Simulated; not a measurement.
# Zn3C, a composed functional: a self-consistent calculation at fixed positions

Program: an electronic-structure code (development build), plane waves with its own PAW datasets. The cell is a known structure type with other elements put in, then strained and with its atoms displaced. It was generated, and needn't be a real material.

## Input

Lengths are in Å, energies in eV and positions fractional. Keys for the starting density, mixing and convergence are left out.

```yaml
crystal:
  lattice:
    - [3.832091, 0.029268, -0.024323]
    - [0.029268, 3.615827, 0.011214]
    - [-0.024323, 0.011214, 3.702074]
  atoms:
    - { symbol: Zn, position: [0.036508, 0.434749, 0.458033] }
    - { symbol: Zn, position: [0.492561, 0.061601, 0.524576] }
    - { symbol: Zn, position: [0.539662, 0.550828, 0.060762] }
    - { symbol: C, position: [0.95516, 0.935567, 0.01563] }
kpoints:
  mp_grid: { grid: [3, 3, 3], shift: [0, 0, 0] }
magnetization:
  spin_polarized: false
scf:
  occupations: { method: cold, width: 0.0788 }
hamiltonian:
  pseudopotentials: { kind: paw }
  xc: { preset: r2scan0, exx: 0.13 }
basis:
  ecutwfc: 500
```

## Result

The hybrid ran on the mesh above. Its free energy and density were then corrected to a 5×5×5 mesh, by adding the change that an r2SCAN run showed between the two meshes.

- Free energy: -10221.5617 eV per cell, -2555.3904 eV per atom (its zero depends on the PAW datasets)
- Valence electrons: 40
- k-points at the start of the run: 14
- Spin: not polarised

Electrons near each atom are the smooth valence density's integral over a sphere (radii in Å: Zn 1.40, C 1.06). The spheres may overlap, only waves up to 11 Å⁻¹ are summed, and the values aren't ionic charges.

| Atom | Electrons |
|---|---|
| Zn 1 | 11.48 |
| Zn 2 | 11.50 |
| Zn 3 | 11.55 |
| C 4 | 3.35 |

Long-wave Fourier components of the smooth valence density, as its integral over the cell times exp(-iG·r), in electrons:

| h k l | d, Å | Re | Im |
|---|---|---|---|
| 1 0 0 | 3.832 | -6.62 | 0.50 |
| 0 0 1 | 3.702 | -6.75 | -4.80 |
| 0 1 0 | 3.615 | -6.16 | -3.25 |
| 1 0 -1 | 2.680 | -5.14 | 5.02 |
| 1 1 0 | 2.651 | -6.96 | -1.77 |
| 1 0 1 | 2.645 | -4.38 | 3.92 |
| 1 -1 0 | 2.609 | -3.51 | 1.66 |
| 0 1 1 | 2.595 | -4.66 | 14.5 |
| 0 1 -1 | 2.578 | -5.86 | 3.35 |
| 1 1 -1 | 2.160 | 21.0 | -2.25 |
| 1 1 1 | 2.151 | 17.1 | -5.18 |
| 1 -1 -1 | 2.146 | 17.2 | 1.37 |
| 1 -1 1 | 2.119 | 20.2 | -2.93 |
| 2 0 0 | 1.916 | 17.9 | -4.64 |

This state isn't known to be the ground state.
